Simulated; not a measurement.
# Ba2F4, PBE: a self-consistent calculation at fixed positions

Program: an electronic-structure code (development build), plane waves with its own PAW datasets. The cell is strained, with displaced atoms. It was generated, and needn't be a real material.

## Input

Lengths are in Å, energies in eV and positions fractional. Keys for the starting density, mixing and convergence are left out.

```yaml
crystal:
  lattice:
    - [-3.067617, 6.138602, 3.057691]
    - [3.103811, -0.001618, 3.097121]
    - [3.104984, 3.08938, -0.002791]
  atoms:
    - { symbol: Ba, position: [0.994128, 0.972875, 0.973491] }
    - { symbol: Ba, position: [0.500176, 0.515729, 0.975238] }
    - { symbol: F, position: [0.12064, 0.348786, 0.288913] }
    - { symbol: F, position: [0.632913, 0.913697, 0.187339] }
    - { symbol: F, position: [0.388207, 0.119687, 0.770538] }
    - { symbol: F, position: [0.892327, 0.687076, 0.742345] }
kpoints:
  mp_grid: { grid: [3, 5, 5], shift: [0.5, 0.5, 0.0] }
magnetization:
  spin_polarized: false
scf:
  occupations: { method: fermi_dirac }
  lower_state_search: "off"
hamiltonian:
  pseudopotentials: { kind: paw }
  xc: pbe
basis:
  ecutwfc: 420
```

## Result

- Free energy: -15144.1218 eV per cell, -2524.0203 eV per atom (its zero depends on the PAW datasets)
- Energy extrapolated to zero smearing: -15144.1218 eV per cell
- Valence electrons: 48
- k-points at the start of the run: 38
- Spin: not polarised

Electrons near each atom are the smooth valence density's integral over a sphere (radii in Å: Ba 1.40, F 0.96). The spheres may overlap, only waves up to 11 Å⁻¹ are summed, and the values aren't ionic charges.

| Atom | Electrons |
|---|---|
| Ba 1 | 7.48 |
| Ba 2 | 7.37 |
| F 3 | 6.71 |
| F 4 | 6.71 |
| F 5 | 6.71 |
| F 6 | 6.74 |

Long-wave Fourier components of the smooth valence density, as its integral over the cell times exp(-iG·r), in electrons:

| h k l | d, Å | Re | Im |
|---|---|---|---|
| 1 0 0 | 7.086 | 0.52 | 0.51 |
| 0 1 1 | 3.740 | -0.07 | 3.62 |
| 0 1 0 | 3.736 | 3.81 | 0.92 |
| 1 0 1 | 3.729 | -3.32 | 1.89 |
| 0 0 1 | 3.575 | 10.5 | 2.02 |
| 1 -1 0 | 3.573 | 9.82 | -0.04 |
| 1 1 1 | 3.571 | 4.92 | 2.54 |
| 2 0 0 | 3.543 | 11.2 | 0.10 |
| 1 -1 -1 | 3.095 | -15.2 | -2.15 |
| 1 1 0 | 3.089 | -14.4 | 3.93 |
| 2 0 1 | 3.080 | -14.8 | 3.43 |
| 1 0 -1 | 2.835 | -3.20 | 2.28 |
| 2 -1 0 | 2.831 | 2.40 | -0.15 |
| 2 1 1 | 2.826 | -1.42 | 0.17 |

This state isn't known to be the ground state.
